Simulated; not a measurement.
# Tl2IDyO4, LDA: a self-consistent calculation at fixed positions

Program: an electronic-structure code (development build), plane waves with its own PAW datasets. The cell is a known structure type with other elements put in, at an estimated volume. It was generated, and needn't be a real material.

## Input

Lengths are in Å, energies in eV and positions fractional. Keys for the starting density, mixing and convergence are left out.

```yaml
crystal:
  lattice:
    - [3.924906, 0.0, 0.0]
    - [0.0, 3.924906, 0.0]
    - [0.0, 0.0, 9.608529]
  atoms:
    - { symbol: Tl, position: [0.5, 0.5, 0.7409] }
    - { symbol: Tl, position: [0.5, 0.5, 0.2591] }
    - { symbol: I, position: [0.0, 0.0, 0.5] }
    - { symbol: Dy, position: [0.0, 0.0, 0.0] }
    - { symbol: O, position: [0.5, 0.0, 0.857] }
    - { symbol: O, position: [0.0, 0.5, 0.857] }
    - { symbol: O, position: [0.5, 0.0, 0.143] }
    - { symbol: O, position: [0.0, 0.5, 0.143] }
kpoints:
  mp_grid: { grid: [5, 5, 2], shift: [0.0, 0.0, 0.0] }
magnetization:
  spin_polarized: false
scf:
  occupations: { method: fermi_dirac }
  lower_state_search: "off"
hamiltonian:
  pseudopotentials: { kind: paw }
  xc: lda
basis:
  ecutwfc: 420
```

## Result

- Free energy: -42257.1461 eV per cell, -5282.1433 eV per atom (its zero depends on the PAW datasets)
- Energy extrapolated to zero smearing: -42256.7762 eV per cell
- Valence electrons: 87
- k-points at the start of the run: 12
- Spin: not polarised

Electrons near each atom are the smooth valence density's integral over a sphere (radii in Å: Tl 1.40, I 1.40, Dy 1.40, O 0.95). The spheres may overlap, only waves up to 11 Å⁻¹ are summed, and the values aren't ionic charges.

| Atom | Electrons |
|---|---|
| Tl 1 | 11.24 |
| Tl 2 | 11.24 |
| I 3 | 15.02 |
| Dy 4 | 17.86 |
| O 5 | 5.54 |
| O 6 | 5.54 |
| O 7 | 5.54 |
| O 8 | 5.54 |

Long-wave Fourier components of the smooth valence density, as its integral over the cell times exp(-iG·r), in electrons:

| h k l | d, Å | Re | Im |
|---|---|---|---|
| 0 0 1 | 9.608 | 16.1 | 0.00 |
| 0 0 2 | 4.804 | 5.36 | 0.00 |
| 0 1 0 | 3.925 | 9.78 | 0.00 |
| 1 0 0 | 3.925 | 9.78 | 0.00 |
| 0 1 1 | 3.634 | 3.52 | 0.00 |
| 0 1 -1 | 3.634 | 3.52 | 0.00 |
| 1 0 1 | 3.634 | 3.52 | 0.00 |
| 1 0 -1 | 3.634 | 3.52 | 0.00 |
| 0 0 3 | 3.203 | -11.7 | 0.00 |
| 0 1 2 | 3.039 | 36.8 | 0.00 |
| 0 1 -2 | 3.039 | 36.8 | 0.00 |
| 1 0 2 | 3.039 | 36.8 | 0.00 |
| 1 0 -2 | 3.039 | 36.8 | 0.00 |
| 1 1 0 | 2.775 | 17.0 | 0.00 |

This state isn't known to be the ground state.
